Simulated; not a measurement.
# BaSnAg2Se4, a composed functional: a self-consistent calculation at fixed positions

Program: an electronic-structure code (development build), plane waves with its own PAW datasets. The cell is disordered. It was generated, and needn't be a real material.

## Input

Lengths are in Å, energies in eV and positions fractional. Keys for the starting density, mixing and convergence are left out.

```yaml
crystal:
  lattice:
    - [5.015207, 1.575897, -1.248469]
    - [-0.539384, 7.30812, -1.012271]
    - [0.267661, -0.122913, 6.332406]
  atoms:
    - { symbol: Ba, position: [0.994092, 0.126482, 0.417436] }
    - { symbol: Sn, position: [0.316128, 0.179322, 0.961264] }
    - { symbol: Ag, position: [0.48542, 0.51573, 0.243775] }
    - { symbol: Ag, position: [0.859911, 0.5028, 0.8454] }
    - { symbol: Se, position: [0.33151, 0.460405, 0.649946] }
    - { symbol: Se, position: [0.847719, 0.030471, 0.877968] }
    - { symbol: Se, position: [0.542591, 0.814136, 0.604507] }
    - { symbol: Se, position: [0.622828, 0.83603, 0.115326] }
kpoints:
  mp_grid: { grid: [4, 3, 3], shift: [0.5, 0.5, 0.5] }
magnetization:
  spin_polarized: false
scf:
  occupations: { method: fermi_dirac, width: 0.0115 }
  lower_state_search: "off"
hamiltonian:
  pseudopotentials: { kind: paw }
  xc:
    exchange: { pbe: { weight: 1.0, kappa: 0.621, mu: 0.1747 } }
    correlation: pbesol
total_charge: -2
basis:
  ecutwfc: 420
```

## Result

- Free energy: -48811.3252 eV per cell, -6101.4157 eV per atom (its zero depends on the PAW datasets)
- Energy extrapolated to zero smearing: -48811.3242 eV per cell
- Valence electrons: 128
- k-points at the start of the run: 18
- Spin: not polarised

Electrons near each atom are the smooth valence density's integral over a sphere (radii in Å: Ba 1.40, Sn 1.40, Ag 1.40, Se 1.40). The spheres may overlap, only waves up to 11 Å⁻¹ are summed, and the values aren't ionic charges.

| Atom | Electrons |
|---|---|
| Ba 1 | 7.40 |
| Sn 2 | 12.23 |
| Ag 3 | 17.95 |
| Ag 4 | 17.95 |
| Se 5 | 14.91 |
| Se 6 | 15.01 |
| Se 7 | 14.92 |
| Se 8 | 14.94 |

Long-wave Fourier components of the smooth valence density, as its integral over the cell times exp(-iG·r), in electrons:

| h k l | d, Å | Re | Im |
|---|---|---|---|
| 0 1 0 | 7.111 | -10.5 | 5.04 |
| 0 0 1 | 6.173 | 16.8 | 17.3 |
| 1 0 0 | 5.157 | -26.0 | 13.5 |
| 0 1 -1 | 4.952 | 3.38 | -5.60 |
| 1 1 0 | 4.718 | -9.02 | -8.23 |
| 0 1 1 | 4.417 | 15.5 | -7.56 |
| 1 0 -1 | 4.324 | 11.2 | -2.51 |
| 1 1 -1 | 4.241 | -11.9 | 16.3 |
| 1 -1 0 | 3.785 | 29.6 | 32.2 |
| 1 0 1 | 3.672 | 5.51 | 32.2 |
| 0 2 0 | 3.556 | 29.6 | 5.68 |
| 1 1 1 | 3.395 | -17.9 | -12.7 |
| 1 -1 -1 | 3.316 | 0.19 | 0.31 |
| 1 2 0 | 3.300 | 3.60 | -11.3 |

This state isn't known to be the ground state.
